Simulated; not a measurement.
# Cd2Au2Se4Cs2, a composed functional: a self-consistent calculation at fixed positions

Program: an electronic-structure code (development build), plane waves with its own PAW datasets. The cell is a known structure type with other elements put in, then strained and with its atoms displaced. It was generated, and needn't be a real material.

## Input

Lengths are in Å, energies in eV and positions fractional. Keys for the starting density, mixing and convergence are left out.

```yaml
crystal:
  lattice:
    - [6.557064, -0.06127, -0.132043]
    - [3.343936, -6.922396, -0.03022]
    - [0.121084, 0.030755, -6.155805]
  atoms:
    - { symbol: Cd, position: [0.751283, 0.991629, 0.496591] }
    - { symbol: Cd, position: [0.241525, 0.008802, 0.494969] }
    - { symbol: Au, position: [0.500683, 0.999818, 0.016757] }
    - { symbol: Au, position: [0.98809, 0.998055, 0.00118] }
    - { symbol: Se, position: [0.600635, 0.794528, 0.699559] }
    - { symbol: Se, position: [0.896751, 0.227314, 0.73237] }
    - { symbol: Se, position: [0.397279, 0.214272, 0.293466] }
    - { symbol: Se, position: [0.107486, 0.78274, 0.277092] }
    - { symbol: Cs, position: [0.240138, 0.497292, 0.753602] }
    - { symbol: Cs, position: [0.761009, 0.506193, 0.234142] }
kpoints:
  mp_grid: { grid: [3, 3, 3], shift: [0.0, 0.5, 0.5] }
magnetization:
  spin_polarized: false
scf:
  occupations: { method: fermi_dirac }
  lower_state_search: "off"
hamiltonian:
  pseudopotentials: { kind: paw }
  xc: { exchange: pbe, correlation: vwn5 }
basis:
  ecutwfc: 420
```

## Result

- Free energy: -76611.0546 eV per cell, -7661.1055 eV per atom (its zero depends on the PAW datasets)
- Energy extrapolated to zero smearing: -76611.0546 eV per cell
- Valence electrons: 160
- k-points at the start of the run: 14
- Spin: not polarised

Electrons near each atom are the smooth valence density's integral over a sphere (radii in Å: Cd 1.40, Au 1.40, Se 1.40, Cs 1.40). The spheres may overlap, only waves up to 11 Å⁻¹ are summed, and the values aren't ionic charges.

| Atom | Electrons |
|---|---|
| Cd 1 | 18.93 |
| Cd 2 | 18.93 |
| Au 3 | 18.09 |
| Au 4 | 18.14 |
| Se 5 | 15.32 |
| Se 6 | 15.32 |
| Se 7 | 15.44 |
| Se 8 | 15.39 |
| Cs 9 | 6.72 |
| Cs 10 | 6.72 |

Long-wave Fourier components of the smooth valence density, as its integral over the cell times exp(-iG·r), in electrons:

| h k l | d, Å | Re | Im |
|---|---|---|---|
| 0 1 0 | 6.891 | 69.4 | -0.04 |
| 0 0 1 | 6.152 | -13.9 | -2.84 |
| 1 1 0 | 5.962 | -3.15 | 0.99 |
| 1 0 0 | 5.874 | 1.49 | 0.89 |
| 0 1 -1 | 4.614 | -7.41 | 1.81 |
| 0 1 1 | 4.565 | -4.18 | -3.77 |
| 1 1 1 | 4.351 | 27.1 | 1.50 |
| 1 0 1 | 4.337 | -18.8 | 3.49 |
| 1 1 -1 | 4.215 | -19.2 | 0.09 |
| 1 0 -1 | 4.165 | 23.4 | 0.02 |
| 1 2 0 | 3.796 | -4.26 | 1.83 |
| 1 -1 0 | 3.728 | -0.06 | 1.09 |
| 0 2 0 | 3.445 | 19.7 | 2.67 |
| 2 1 0 | 3.276 | 49.7 | -1.11 |

This state isn't known to be the ground state.
